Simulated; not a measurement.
# BiCuGa3, a composed functional: a self-consistent calculation at fixed positions

Program: an electronic-structure code (development build), plane waves with its own PAW datasets. The cell is a known structure type with other elements put in, at an estimated volume. It was generated, and needn't be a real material.

## Input

Lengths are in Å, energies in eV and positions fractional. Keys for the starting density, mixing and convergence are left out.

```yaml
crystal:
  lattice:
    - [0.0, 4.195418, 0.0]
    - [4.195418, 0.0, 0.0]
    - [2.097709, 2.097709, -5.227328]
  atoms:
    - { symbol: Bi, position: [0.1486, 0.1486, 0.7028] }
    - { symbol: Cu, position: [0.51808, 0.51808, 0.96384] }
    - { symbol: Ga, position: [0.89842, 0.39842, 0.20316] }
    - { symbol: Ga, position: [0.39842, 0.89842, 0.20316] }
    - { symbol: Ga, position: [0.7444, 0.7444, 0.5112] }
kpoints:
  mp_grid: { grid: [3, 3, 2], shift: [0, 0, 0] }
magnetization:
  spin_polarized: false
scf:
  occupations: { method: fermi_dirac, width: 0.0998 }
hamiltonian:
  pseudopotentials: { kind: paw }
  xc:
    exchange: pbe
    correlation: pbe
    exx: { coeff: 0.381, omega: 0.156 }
basis:
  ecutwfc: 420
```

## Result

The hybrid ran on the mesh above. Its free energy and density were then corrected to a 5×5×4 mesh, by adding the change that a PBE run showed between the two meshes.

- Free energy: -30376.5494 eV per cell, -6075.3099 eV per atom (its zero depends on the PAW datasets)
- Valence electrons: 73
- k-points at the start of the run: 8
- Spin: not polarised

Electrons near each atom are the smooth valence density's integral over a sphere (radii in Å: Bi 1.40, Cu 1.40, Ga 1.40). The spheres may overlap, only waves up to 11 Å⁻¹ are summed, and the values aren't ionic charges.

| Atom | Electrons |
|---|---|
| Bi 1 | 12.67 |
| Cu 2 | 18.83 |
| Ga 3 | 12.08 |
| Ga 4 | 12.08 |
| Ga 5 | 12.20 |

Long-wave Fourier components of the smooth valence density, as its integral over the cell times exp(-iG·r), in electrons:

| h k l | d, Å | Re | Im |
|---|---|---|---|
| 0 0 1 | 5.227 | 8.68 | -5.64 |
| 0 1 0 | 3.894 | -10.5 | 4.11 |
| 0 1 1 | 3.894 | -10.5 | -4.11 |
| 1 0 0 | 3.894 | -10.5 | 4.11 |
| 1 0 1 | 3.894 | -10.5 | -4.11 |
| 1 1 1 | 2.967 | 13.3 | 0.02 |
| 1 -1 0 | 2.967 | 13.3 | 0.00 |
| 0 1 2 | 2.681 | -18.6 | 6.14 |
| 0 1 -1 | 2.681 | -18.6 | -6.14 |
| 1 0 2 | 2.681 | -18.6 | 6.14 |
| 1 0 -1 | 2.681 | -18.6 | -6.14 |
| 0 0 2 | 2.614 | 1.09 | -8.22 |
| 1 1 0 | 2.580 | -1.79 | -25.7 |
| 1 1 2 | 2.580 | -1.79 | 25.7 |

This state isn't known to be the ground state.
